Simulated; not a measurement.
# Ga2Ge2Li2, PBE: a self-consistent calculation at fixed positions

Program: an electronic-structure code (development build), plane waves with its own PAW datasets. The cell is strained, with displaced atoms. It was generated, and needn't be a real material.

## Input

Lengths are in Å, energies in eV and positions fractional. Keys for the starting density, mixing and convergence are left out.

```yaml
crystal:
  lattice:
    - [4.170656, 0.000848, 0.001546]
    - [-2.084594, 3.593498, -0.001776]
    - [0.002512, -0.001882, 6.685086]
  atoms:
    - { symbol: Ga, position: [0.371641, 0.650844, 0.040251] }
    - { symbol: Ga, position: [0.614478, 0.37538, 0.551394] }
    - { symbol: Ge, position: [0.308403, 0.57239, 0.476256] }
    - { symbol: Ge, position: [0.632191, 0.342057, 0.913074] }
    - { symbol: Li, position: [0.017473, 0.031179, 0.251948] }
    - { symbol: Li, position: [0.016332, 0.95336, 0.762187] }
kpoints:
  mp_grid: { grid: [5, 5, 3], shift: [0.0, 0.5, 0.0] }
magnetization:
  spin_polarized: false
scf:
  occupations: { method: fermi_dirac }
  lower_state_search: "off"
hamiltonian:
  pseudopotentials: { kind: paw }
  xc: pbe
basis:
  ecutwfc: 420
```

## Result

- Free energy: -16563.3911 eV per cell, -2760.5652 eV per atom (its zero depends on the PAW datasets)
- Energy extrapolated to zero smearing: -16563.3778 eV per cell
- Valence electrons: 60
- k-points at the start of the run: 38
- Spin: not polarised

Electrons near each atom are the smooth valence density's integral over a sphere (radii in Å: Ga 1.40, Ge 1.40, Li 1.40). The spheres may overlap, only waves up to 11 Å⁻¹ are summed, and the values aren't ionic charges.

| Atom | Electrons |
|---|---|
| Ga 1 | 12.17 |
| Ga 2 | 12.82 |
| Ge 3 | 13.54 |
| Ge 4 | 13.27 |
| Li 5 | 2.71 |
| Li 6 | 2.97 |

Long-wave Fourier components of the smooth valence density, as the integral over the cell of the density times exp(-iG·r), in electrons:

| h k l | d, Å | Re | Im |
|---|---|---|---|
| 0 0 1 | 6.685 | -1.33 | 5.54 |
| 1 0 0 | 3.608 | -21.4 | -3.17 |
| 1 -1 0 | 3.607 | -0.81 | -0.48 |
| 0 1 0 | 3.594 | -24.4 | -3.01 |
| 0 0 2 | 3.342 | 26.8 | 2.11 |
| 1 0 1 | 3.176 | -10.6 | -0.41 |
| 1 -1 1 | 3.175 | 9.28 | -1.14 |
| 1 0 -1 | 3.175 | 7.22 | 6.75 |
| 1 -1 -1 | 3.173 | -16.2 | 0.16 |
| 0 1 -1 | 3.166 | -2.72 | 4.41 |
| 0 1 1 | 3.165 | 13.4 | -0.12 |
| 1 -1 2 | 2.453 | -1.58 | 3.90 |
| 1 0 2 | 2.453 | -21.3 | -4.54 |
| 1 0 -2 | 2.452 | -15.6 | -5.84 |

This state isn't known to be the ground state.
